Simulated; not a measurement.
# Br2F8Rb2, PBE: a self-consistent calculation at fixed positions

Program: an electronic-structure code (development build), plane waves with its own PAW datasets. The cell is strained, with displaced atoms. It was generated, and needn't be a real material.

## Input

Lengths are in Å, energies in eV and positions fractional. Keys for the starting density, mixing and convergence are left out.

```yaml
crystal:
  lattice:
    - [0.009909, 6.176374, 0.000464]
    - [6.135702, 0.009909, -0.010773]
    - [3.08255, 3.092722, -5.576073]
  atoms:
    - { symbol: Br, position: [0.488129, 0.002021, 0.011089] }
    - { symbol: Br, position: [0.005147, 0.489245, 0.00796] }
    - { symbol: F, position: [0.760252, 0.26038, 0.774144] }
    - { symbol: F, position: [0.275877, 0.470345, 0.760573] }
    - { symbol: F, position: [0.461629, 0.963502, 0.774255] }
    - { symbol: F, position: [0.976162, 0.785158, 0.764016] }
    - { symbol: F, position: [0.734489, 0.539986, 0.235347] }
    - { symbol: F, position: [0.227802, 0.742733, 0.22782] }
    - { symbol: F, position: [0.030229, 0.235279, 0.219112] }
    - { symbol: F, position: [0.531411, 0.028133, 0.225784] }
    - { symbol: Rb, position: [0.994023, 0.98708, 0.99659] }
    - { symbol: Rb, position: [0.483283, 0.510433, 0.001243] }
kpoints:
  mp_grid: { grid: [4, 4, 3], shift: [0.5, 0.0, 0.0] }
magnetization:
  spin_polarized: false
scf:
  occupations: { method: cold, width: 0.2307 }
  lower_state_search: "off"
hamiltonian:
  pseudopotentials: { kind: paw }
  xc: pbe
basis:
  ecutwfc: 420
```

## Result

- Free energy: -18561.2263 eV per cell, -1546.7689 eV per atom (its zero depends on the PAW datasets)
- Energy extrapolated to zero smearing: -18561.2263 eV per cell
- Valence electrons: 88
- k-points at the start of the run: 24
- Spin: not polarised

Electrons near each atom are the smooth valence density's integral over a sphere (radii in Å: Br 1.40, F 0.96, Rb 1.40). The spheres may overlap, only waves up to 11 Å⁻¹ are summed, and the values aren't ionic charges.

| Atom | Electrons |
|---|---|
| Br 1 | 7.66 |
| Br 2 | 7.35 |
| F 3 | 6.72 |
| F 4 | 6.69 |
| F 5 | 6.72 |
| F 6 | 6.68 |
| F 7 | 6.69 |
| F 8 | 6.76 |
| F 9 | 6.80 |
| F 10 | 6.78 |
| Rb 11 | 7.61 |
| Rb 12 | 7.58 |

Long-wave Fourier components of the smooth valence density, as its integral over the cell times exp(-iG·r), in electrons:

| h k l | d, Å | Re | Im |
|---|---|---|---|
| 0 0 1 | 5.571 | 30.5 | -0.20 |
| 1 0 0 | 5.402 | -0.20 | -1.38 |
| 1 0 1 | 5.402 | 0.63 | -1.27 |
| 0 1 1 | 5.383 | 1.48 | 0.68 |
| 0 1 0 | 5.367 | 1.37 | 1.34 |
| 1 1 1 | 4.360 | -14.3 | 2.37 |
| 1 -1 0 | 4.346 | -13.2 | 0.33 |
| 1 1 2 | 3.437 | 0.58 | 1.63 |
| 1 -1 -1 | 3.431 | 1.19 | 0.20 |
| 1 1 0 | 3.429 | 3.14 | 0.44 |
| 1 -1 1 | 3.422 | 0.44 | 1.95 |
| 1 0 -1 | 3.183 | -0.60 | -0.19 |
| 1 0 2 | 3.183 | -1.05 | -1.10 |
| 0 1 2 | 3.182 | -0.93 | -0.12 |

This state isn't known to be the ground state.
